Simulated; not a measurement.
# Ga2Mo, HSE06: a self-consistent calculation at fixed positions

Program: an electronic-structure code (development build), plane waves with its own PAW datasets. The cell is a known structure type with other elements put in, at an estimated volume. It was generated, and needn't be a real material.

## Input

Lengths are in Å, energies in eV and positions fractional. Keys for the starting density, mixing and convergence are left out.

```yaml
crystal:
  lattice:
    - [0.0, 3.35733464, 0.0]
    - [3.35733464, 0.0, 0.0]
    - [1.67866783, 1.67866783, -4.08979941]
  atoms:
    - { symbol: Ga, position: [0.3347, 0.3347, 0.3306] }
    - { symbol: Ga, position: [0.6653, 0.6653, 0.6694] }
    - { symbol: Mo, position: [0.0, 0.0, 0.0] }
kpoints:
  mp_grid: { grid: [4, 4, 3], shift: [0, 0, 0] }
magnetization:
  spin_polarized: false
scf:
  occupations: { method: fermi_dirac }
hamiltonian:
  pseudopotentials: { kind: paw }
  xc: hse06
basis:
  ecutwfc: 420
```

## Result

The hybrid ran on the mesh above. Its free energy and density were then corrected to a 6×6×5 mesh, by adding the change that a PBE run showed between the two meshes.

- Free energy: -12524.3944 eV per cell, -4174.7981 eV per atom (its zero depends on the PAW datasets)
- Valence electrons: 40
- k-points at the start of the run: 17
- Spin: not polarised

Electrons near each atom are the smooth valence density's integral over a sphere (radii in Å: Ga 1.40, Mo 1.40). The spheres may overlap, only waves up to 11 Å⁻¹ are summed, and the values aren't ionic charges.

| Atom | Electrons |
|---|---|
| Ga 1 | 12.31 |
| Ga 2 | 12.31 |
| Mo 3 | 12.71 |

Long-wave Fourier components of the smooth valence density, as its integral over the cell times exp(-iG·r), in electrons:

| h k l | d, Å | Re | Im |
|---|---|---|---|
| 0 0 1 | 4.090 | -0.14 | 0.00 |
| 0 1 0 | 3.106 | -1.43 | 0.00 |
| 0 1 1 | 3.106 | -1.43 | 0.00 |
| 1 0 0 | 3.106 | -1.43 | 0.00 |
| 1 0 1 | 3.106 | -1.43 | 0.00 |
| 1 1 1 | 2.374 | 21.4 | 0.00 |
| 1 -1 0 | 2.374 | 21.4 | 0.00 |
| 0 1 2 | 2.116 | 19.2 | 0.00 |
| 0 1 -1 | 2.116 | 19.2 | 0.00 |
| 1 0 2 | 2.116 | 19.2 | 0.00 |
| 1 0 -1 | 2.116 | 19.2 | 0.00 |
| 1 1 2 | 2.053 | -2.37 | 0.00 |
| 1 -1 1 | 2.053 | -2.38 | 0.00 |
| 1 -1 -1 | 2.053 | -2.38 | 0.00 |

This state isn't known to be the ground state.
